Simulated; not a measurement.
# Au3In2La3, a composed functional: a self-consistent calculation at fixed positions

Program: an electronic-structure code (development build), plane waves with its own PAW datasets. The cell is a crystal's, with a point defect. It was generated, and needn't be a real material.

## Input

Lengths are in Å, energies in eV and positions fractional. Keys for the starting density, mixing and convergence are left out.

```yaml
crystal:
  lattice:
    - [7.754954, 0.112245, 0.069927]
    - [-3.780269, 6.77268, 0.019695]
    - [0.039049, 0.035245, 4.368479]
  atoms:
    - { symbol: Au, position: [0.995589, 0.005945, 0.579839] }
    - { symbol: In, position: [0.244877, 0.002016, 0.002123] }
    - { symbol: In, position: [0.77196, 0.720588, 0.033171] }
    - { symbol: Au, position: [0.325103, 0.662609, 0.041856] }
    - { symbol: Au, position: [0.635862, 0.365211, 0.045353] }
    - { symbol: La, position: [0.51609, 0.915622, 0.558146] }
    - { symbol: La, position: [0.392503, 0.379657, 0.502488] }
    - { symbol: La, position: [0.011821, 0.564168, 0.566293] }
kpoints:
  mp_grid: { grid: [3, 3, 4], shift: [0.5, 0.5, 0.5] }
magnetization:
  spin_polarized: false
scf:
  occupations: { method: fermi_dirac }
  lower_state_search: "off"
hamiltonian:
  pseudopotentials: { kind: paw }
  xc:
    exchange: { pbe: { weight: 1.0, kappa: 0.484, mu: 0.1464 } }
    correlation: { pbe: { weight: 1.0, beta: 0.0544 } }
basis:
  ecutwfc: 420
```

## Result

- Free energy: -68693.5247 eV per cell, -8586.6906 eV per atom (its zero depends on the PAW datasets)
- Energy extrapolated to zero smearing: -68693.4041 eV per cell
- Valence electrons: 116
- k-points at the start of the run: 18
- Spin: not polarised

Electrons near each atom are the smooth valence density's integral over a sphere (radii in Å: Au 1.40, In 1.40, La 1.40). The spheres may overlap, only waves up to 11 Å⁻¹ are summed, and the values aren't ionic charges.

| Atom | Electrons |
|---|---|
| Au 1 | 17.79 |
| In 2 | 11.55 |
| In 3 | 11.61 |
| Au 4 | 17.99 |
| Au 5 | 18.00 |
| La 6 | 8.26 |
| La 7 | 8.26 |
| La 8 | 8.17 |

Long-wave Fourier components of the smooth valence density, as its integral over the cell times exp(-iG·r), in electrons:

| h k l | d, Å | Re | Im |
|---|---|---|---|
| 0 1 0 | 6.826 | -0.60 | 14.1 |
| 1 0 0 | 6.825 | -6.76 | -7.27 |
| 1 -1 0 | 6.660 | 10.8 | -14.7 |
| 0 0 1 | 4.367 | 16.7 | 1.96 |
| 1 1 0 | 3.974 | 24.1 | -2.87 |
| 1 -2 0 | 3.877 | 34.0 | 5.64 |
| 2 -1 0 | 3.876 | 28.8 | 9.41 |
| 1 0 1 | 3.718 | -19.5 | 11.5 |
| 0 1 1 | 3.705 | -15.9 | 20.3 |
| 1 -1 1 | 3.665 | -10.9 | -11.3 |
| 0 1 -1 | 3.653 | -16.5 | -1.38 |
| 1 0 -1 | 3.640 | -21.9 | -9.80 |
| 1 -1 -1 | 3.640 | -6.31 | -18.5 |
| 0 2 0 | 3.413 | 11.9 | 2.57 |

This state isn't known to be the ground state.
